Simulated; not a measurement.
# O2NaTl, PBEsol: a self-consistent calculation at fixed positions

Program: an electronic-structure code (development build), plane waves with its own PAW datasets. The cell is strained, with displaced atoms. It was generated, and needn't be a real material.

## Input

Lengths are in Å, energies in eV and positions fractional. Keys for the starting density, mixing and convergence are left out.

```yaml
crystal:
  lattice:
    - [1.710113, 2.895865, 0.04164]
    - [-1.693707, 2.886393, 0.091848]
    - [-0.087901, -1.800887, 5.579101]
  atoms:
    - { symbol: O, position: [0.245513, 0.259594, 0.753526] }
    - { symbol: O, position: [0.732432, 0.790482, 0.235033] }
    - { symbol: Na, position: [0.467805, 0.469299, 0.519133] }
    - { symbol: Tl, position: [0.99269, 0.962747, 0.991883] }
kpoints:
  mp_grid: { grid: [6, 6, 3], shift: [0.0, 0.0, 0.0] }
magnetization:
  spin_polarized: false
scf:
  occupations: { method: fermi_dirac, width: 0.1046 }
  lower_state_search: "off"
hamiltonian:
  pseudopotentials: { kind: paw }
  xc: pbesol
basis:
  ecutwfc: 420
```

## Result

- Free energy: -13892.2567 eV per cell, -3473.0642 eV per atom (its zero depends on the PAW datasets)
- Energy extrapolated to zero smearing: -13892.2547 eV per cell
- Valence electrons: 34
- k-points at the start of the run: 56
- Spin: not polarised

Electrons near each atom are the smooth valence density's integral over a sphere (radii in Å: O 0.95, Na 1.40, Tl 1.40). The spheres may overlap, only waves up to 11 Å⁻¹ are summed, and the values aren't ionic charges.

| Atom | Electrons |
|---|---|
| O 1 | 5.54 |
| O 2 | 5.52 |
| Na 3 | 8.49 |
| Tl 4 | 11.27 |

Long-wave Fourier components of the smooth valence density, as the integral over the cell of the density times exp(-iG·r), in electrons:

| h k l | d, Å | Re | Im |
|---|---|---|---|
| 0 0 1 | 5.617 | 3.15 | 1.51 |
| 0 1 0 | 2.904 | 0.84 | 0.09 |
| 1 0 0 | 2.896 | -0.17 | -1.05 |
| 1 1 -1 | 2.826 | -0.33 | -1.64 |
| 0 0 2 | 2.809 | 4.20 | -1.50 |
| 1 0 -1 | 2.778 | 3.96 | 1.73 |
| 1 1 0 | 2.772 | 3.59 | 4.97 |
| 0 1 -1 | 2.721 | 4.08 | 4.67 |
| 0 1 1 | 2.458 | 18.8 | 1.06 |
| 1 0 1 | 2.409 | 18.6 | 1.79 |
| 1 1 -2 | 2.333 | 16.8 | 3.24 |
| 1 1 1 | 2.245 | -1.08 | -0.04 |
| 1 0 -2 | 2.218 | -1.01 | -2.72 |
| 0 1 -2 | 2.157 | -2.02 | -1.46 |

This state isn't known to be the ground state.
